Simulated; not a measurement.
# Mn4V2Ga2, PBEsol: a self-consistent calculation at fixed positions

Program: an electronic-structure code (development build), plane waves with its own PAW datasets. The cell is strained, with displaced atoms. It was generated, and needn't be a real material.

## Input

Lengths are in Å, energies in eV and positions fractional. Keys for the starting density, mixing and convergence are left out.

```yaml
crystal:
  lattice:
    - [-3.215127, -0.0359, 3.204998]
    - [3.112632, -0.013434, 3.102503]
    - [0.022465, 6.00996, -0.049334]
  atoms:
    - { symbol: Mn, position: [0.956179, 0.49343, 0.219629] }
    - { symbol: Mn, position: [0.520096, 0.994178, 0.735765] }
    - { symbol: Mn, position: [0.989985, 0.537193, 0.757739] }
    - { symbol: Mn, position: [0.531521, 0.012758, 0.244601] }
    - { symbol: V, position: [0.992283, 0.004552, 0.483095] }
    - { symbol: V, position: [0.510718, 0.525681, 0.999016] }
    - { symbol: Ga, position: [0.021496, 0.025145, 0.015687] }
    - { symbol: Ga, position: [0.502849, 0.483243, 0.513509] }
kpoints:
  mp_grid: { grid: [4, 4, 3], shift: [0.0, 0.0, 0.5] }
magnetization:
  spin_polarized: false
scf:
  occupations: { method: fermi_dirac }
  lower_state_search: "off"
hamiltonian:
  pseudopotentials: { kind: paw }
  xc: pbesol
basis:
  ecutwfc: 420
```

## Result

- Free energy: -28729.8976 eV per cell, -3591.2372 eV per atom (its zero depends on the PAW datasets)
- Energy extrapolated to zero smearing: -28729.6966 eV per cell
- Valence electrons: 112
- k-points at the start of the run: 26
- Spin: not polarised

Electrons near each atom are the smooth valence density's integral over a sphere (radii in Å: Mn 1.40, V 1.40, Ga 1.40). The spheres may overlap, only waves up to 11 Å⁻¹ are summed, and the values aren't ionic charges.

| Atom | Electrons |
|---|---|
| Mn 1 | 14.56 |
| Mn 2 | 14.42 |
| Mn 3 | 14.43 |
| Mn 4 | 14.51 |
| V 5 | 12.06 |
| V 6 | 12.17 |
| Ga 7 | 12.22 |
| Ga 8 | 12.14 |

Long-wave Fourier components of the smooth valence density, as the integral over the cell of the density times exp(-iG·r), in electrons:

| h k l | d, Å | Re | Im |
|---|---|---|---|
| 0 0 1 | 6.009 | 2.54 | -1.12 |
| 1 0 0 | 4.539 | -0.25 | 8.31 |
| 0 1 0 | 4.395 | 0.36 | 0.39 |
| 1 0 -1 | 3.651 | 1.31 | 1.63 |
| 1 0 1 | 3.594 | 7.53 | -3.11 |
| 0 1 -1 | 3.558 | 2.35 | 3.96 |
| 0 1 1 | 3.537 | -6.80 | -1.52 |
| 1 -1 0 | 3.163 | -6.20 | -2.09 |
| 1 1 0 | 3.152 | -6.55 | -1.29 |
| 0 0 2 | 3.005 | -6.33 | -6.93 |
| 1 1 -1 | 2.810 | 0.96 | -4.11 |
| 1 -1 -1 | 2.807 | -2.06 | 1.50 |
| 1 -1 1 | 2.791 | -1.28 | -0.11 |
| 1 1 1 | 2.773 | -5.37 | -7.44 |

This state isn't known to be the ground state. Spin polarisation was switched off, and a magnetic state may lie much lower.
